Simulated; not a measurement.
# C6Al4Zr3, r2SCAN: a self-consistent calculation at fixed positions

Program: an electronic-structure code (development build), plane waves with its own PAW datasets. The cell is strained, with displaced atoms. It was generated, and needn't be a real material.

## Input

Lengths are in Å, energies in eV and positions fractional. Keys for the starting density, mixing and convergence are left out.

```yaml
crystal:
  lattice:
    - [1.660541, 2.945332, 0.036897]
    - [-1.591924, 2.905715, -0.023628]
    - [0.274926, -1.91266, 16.217954]
  atoms:
    - { symbol: C, position: [0.043279, 0.000337, 0.995813] }
    - { symbol: Al, position: [0.572031, 0.514105, 0.597418] }
    - { symbol: C, position: [0.365193, 0.45388, 0.156959] }
    - { symbol: Zr, position: [0.930451, 0.919194, 0.755272] }
    - { symbol: C, position: [0.218585, 0.197374, 0.660503] }
    - { symbol: Al, position: [0.483513, 0.382229, 0.328264] }
    - { symbol: C, position: [0.67882, 0.583897, 0.820889] }
    - { symbol: C, position: [0.520274, 0.424897, 0.496194] }
    - { symbol: Al, position: [0.086788, 0.072184, 0.225925] }
    - { symbol: C, position: [0.074271, 0.052163, 0.350555] }
    - { symbol: Al, position: [0.185595, 0.214206, 0.461989] }
    - { symbol: Zr, position: [0.268632, 0.302343, 0.905415] }
    - { symbol: Zr, position: [0.720746, 0.610467, 0.069917] }
kpoints:
  mp_grid: { grid: [6, 6, 2], shift: [0.5, 0.5, 0.5] }
magnetization:
  spin_polarized: false
scf:
  occupations: { method: fermi_dirac, width: 0.0538 }
  lower_state_search: "off"
hamiltonian:
  pseudopotentials: { kind: paw }
  xc: r2scan
basis:
  ecutwfc: 500
```

## Result

- Free energy: -16256.9317 eV per cell, -1250.5332 eV per atom (its zero depends on the PAW datasets)
- Energy extrapolated to zero smearing: -16256.9173 eV per cell
- Valence electrons: 72
- k-points at the start of the run: 36
- Spin: not polarised

Electrons near each atom are the smooth valence density's integral over a sphere (radii in Å: C 1.06, Al 1.40, Zr 1.40). The spheres may overlap, only waves up to 11 Å⁻¹ are summed, and the values aren't ionic charges.

| Atom | Electrons |
|---|---|
| C 1 | 4.00 |
| Al 2 | 3.15 |
| C 3 | 3.85 |
| Zr 4 | 10.44 |
| C 5 | 3.79 |
| Al 6 | 3.28 |
| C 7 | 4.10 |
| C 8 | 4.26 |
| Al 9 | 2.71 |
| C 10 | 4.24 |
| Al 11 | 3.39 |
| Zr 12 | 10.35 |
| Zr 13 | 10.46 |

Long-wave Fourier components of the smooth valence density, as its integral over the cell times exp(-iG·r), in electrons:

| h k l | d, Å | Re | Im |
|---|---|---|---|
| 0 0 1 | 16.214 | 14.0 | 9.33 |
| 0 0 2 | 8.107 | 0.48 | 2.55 |
| 0 0 3 | 5.405 | -0.55 | -9.04 |
| 0 0 4 | 4.053 | -0.06 | -3.12 |
| 0 0 5 | 3.243 | -6.95 | 2.96 |
| 1 1 -1 | 2.919 | -1.82 | 0.98 |
| 1 1 0 | 2.905 | 1.21 | -1.44 |
| 1 0 0 | 2.871 | 3.05 | -1.52 |
| 1 1 -2 | 2.841 | -0.37 | -4.84 |
| 1 0 -1 | 2.839 | 0.67 | -2.47 |
| 1 0 1 | 2.815 | 1.33 | 5.49 |
| 1 1 1 | 2.804 | -10.3 | -4.46 |
| 0 1 -1 | 2.804 | -4.91 | -1.94 |
| 0 1 0 | 2.803 | -2.49 | -3.36 |

This state isn't known to be the ground state.
